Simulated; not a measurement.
# Be2BMo2S4Li2, a composed functional: a self-consistent calculation at fixed positions

Program: an electronic-structure code (development build), plane waves with its own PAW datasets. The cell is a stack of two films. It was generated, and needn't be a real material.

## Input

Lengths are in Å, energies in eV and positions fractional. Keys for the starting density, mixing and convergence are left out.

```yaml
crystal:
  lattice:
    - [3.438023, -0.015091, -0.000684]
    - [1.732079, -2.944343, 0.002851]
    - [-0.003222, -0.017374, 16.087091]
  atoms:
    - { symbol: Be, position: [0.884858, 0.949532, 0.110072] }
    - { symbol: Be, position: [0.192433, 0.173531, 0.042099] }
    - { symbol: B, position: [0.546565, 0.562872, 0.085682] }
    - { symbol: Mo, position: [0.600821, 0.507259, 0.209698] }
    - { symbol: Mo, position: [0.586273, 0.584035, 0.622125] }
    - { symbol: S, position: [0.010373, 0.78393, 0.295142] }
    - { symbol: S, position: [0.017842, 0.786418, 0.699092] }
    - { symbol: S, position: [0.288265, 0.135416, 0.53114] }
    - { symbol: S, position: [0.270534, 0.163235, 0.931855] }
    - { symbol: Li, position: [0.602057, 0.541142, 0.412238] }
    - { symbol: Li, position: [0.587014, 0.508733, 0.821107] }
kpoints:
  mp_grid: { grid: [6, 6, 2], shift: [0.0, 0.5, 0.5] }
magnetization:
  spin_polarized: false
scf:
  occupations: { method: fermi_dirac, width: 0.0222 }
  lower_state_search: "off"
hamiltonian:
  pseudopotentials: { kind: paw }
  xc: { exchange: r2scan, correlation: pbesol }
basis:
  ecutwfc: 500
```

## Result

- Free energy: -14342.9030 eV per cell, -1303.9003 eV per atom (its zero depends on the PAW datasets)
- Energy extrapolated to zero smearing: -14342.8972 eV per cell
- Valence electrons: 65
- k-points at the start of the run: 36
- Spin: not polarised

Electrons near each atom are the smooth valence density's integral over a sphere (radii in Å: Be 1.31, B 1.15, Mo 1.40, S 1.32, Li 1.40). The spheres may overlap, only waves up to 11 Å⁻¹ are summed, and the values aren't ionic charges.

| Atom | Electrons |
|---|---|
| Be 1 | 2.65 |
| Be 2 | 2.81 |
| B 3 | 3.17 |
| Mo 4 | 12.98 |
| Mo 5 | 13.18 |
| S 6 | 5.68 |
| S 7 | 5.88 |
| S 8 | 5.66 |
| S 9 | 5.37 |
| Li 10 | 2.54 |
| Li 11 | 2.55 |

Long-wave Fourier components of the smooth valence density, as its integral over the cell times exp(-iG·r), in electrons:

| h k l | d, Å | Re | Im |
|---|---|---|---|
| 0 0 1 | 16.087 | -5.61 | -2.37 |
| 0 0 2 | 8.043 | -8.33 | -17.5 |
| 0 0 3 | 5.362 | 2.57 | 16.8 |
| 0 0 4 | 4.022 | -3.05 | 5.73 |
| 0 0 5 | 3.217 | 6.13 | -6.16 |
| 1 1 0 | 2.978 | 10.4 | -12.1 |
| 1 0 0 | 2.956 | -12.2 | 5.16 |
| 0 1 0 | 2.937 | -13.9 | 5.97 |
| 1 1 1 | 2.929 | -0.22 | -2.10 |
| 1 1 -1 | 2.928 | -1.55 | 6.71 |
| 1 0 -1 | 2.908 | -1.41 | -2.53 |
| 1 0 1 | 2.906 | 5.20 | -0.86 |
| 0 1 1 | 2.890 | 1.65 | -1.34 |
| 0 1 -1 | 2.888 | 2.99 | -7.55 |

This state isn't known to be the ground state.
